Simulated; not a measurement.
# F6CdTi, r2SCAN +U: a self-consistent calculation at fixed positions

Program: an electronic-structure code (development build), plane waves with its own PAW datasets. The cell matches entry 1527894 of the Crystallography Open Database, at 1.043 times its volume per atom.

## Input

Lengths are in Å, energies in eV and positions fractional. Keys for the starting density, mixing and convergence are left out.

```yaml
crystal:
  lattice:
    - [2.71797251, 1.56922346, 4.79701864]
    - [-2.71797251, 1.56922346, 4.79701864]
    - [0.0, -3.13844691, 4.79701864]
  atoms:
    - { symbol: F, position: [0.385, 0.785, 0.04] }
    - { symbol: F, position: [0.04, 0.385, 0.785] }
    - { symbol: F, position: [0.785, 0.04, 0.385] }
    - { symbol: F, position: [0.615, 0.215, 0.96] }
    - { symbol: F, position: [0.96, 0.615, 0.215] }
    - { symbol: F, position: [0.215, 0.96, 0.615] }
    - { symbol: Cd, position: [0.0, 0.0, 0.0] }
    - { symbol: Ti, position: [0.5, 0.5, 0.5] }
kpoints:
  mp_grid: { grid: [4, 4, 4], shift: [0.0, 0.0, 0.0] }
magnetization:
  spin_polarized: true
scf:
  occupations: { method: fermi_dirac }
hamiltonian:
  pseudopotentials: { kind: paw }
  xc: r2scan
  hubbard:
    projectors: all-electron-ortho-atomic
    sites: [{ species: Ti, l: d, u_eff: 2.18 }]
basis:
  ecutwfc: 500
```

## Result

- Free energy: -15627.0766 eV per cell, -1953.3846 eV per atom (its zero depends on the PAW datasets)
- Energy extrapolated to zero smearing: -15627.0325 eV per cell
- Valence electrons: 74
- k-points at the start of the run: 36 (the crystal's symmetry wasn't imposed)
- Spin: collinear
- Total spin moment of the cell: about 0.0 μB

Electrons near each atom are the smooth valence density's integral over a sphere (radii in Å: F 0.96, Cd 1.40, Ti 1.40). The spheres may overlap, only waves up to 11 Å⁻¹ are summed, and the values aren't ionic charges. The spin moments are the program's own, from other spheres that don't overlap.

| Atom | Electrons | Spin moment, μB |
|---|---|---|
| F 1 | 6.71 | -0.16 |
| F 2 | 6.71 | -0.16 |
| F 3 | 6.71 | -0.15 |
| F 4 | 6.71 | -0.16 |
| F 5 | 6.71 | -0.16 |
| F 6 | 6.71 | -0.15 |
| Cd 7 | 19.97 | -0.40 |
| Ti 8 | 9.89 | 1.15 |

Eigenvalues of the Hubbard occupation matrices (spin up; spin down):

- Ti 8 3d: 0.04 0.08 0.11 0.41 0.98; 0.02 0.03 0.03 0.09 0.10

Long-wave Fourier components of the smooth valence density, as its integral over the cell times exp(-iG·r), in electrons:

| h k l | d, Å | Re | Im |
|---|---|---|---|
| 1 1 1 | 4.797 | 17.1 | 0.00 |
| 0 0 1 | 4.474 | 12.9 | 0.00 |
| 0 1 0 | 4.474 | 12.9 | 0.00 |
| 1 0 0 | 4.474 | 13.0 | 0.00 |
| 1 1 0 | 3.939 | 24.1 | 0.00 |
| 0 1 1 | 3.939 | 24.1 | 0.00 |
| 1 0 1 | 3.939 | 24.1 | 0.00 |
| 1 1 2 | 2.859 | 21.5 | 0.00 |
| 1 2 1 | 2.859 | 21.6 | 0.00 |
| 2 1 1 | 2.859 | 21.5 | 0.00 |
| 0 1 -1 | 2.718 | 4.51 | 0.00 |
| 1 0 -1 | 2.718 | 4.47 | 0.00 |
| 1 -1 0 | 2.718 | 4.53 | 0.00 |
| 2 2 1 | 2.456 | 1.37 | 0.00 |

This state isn't known to be the ground state.
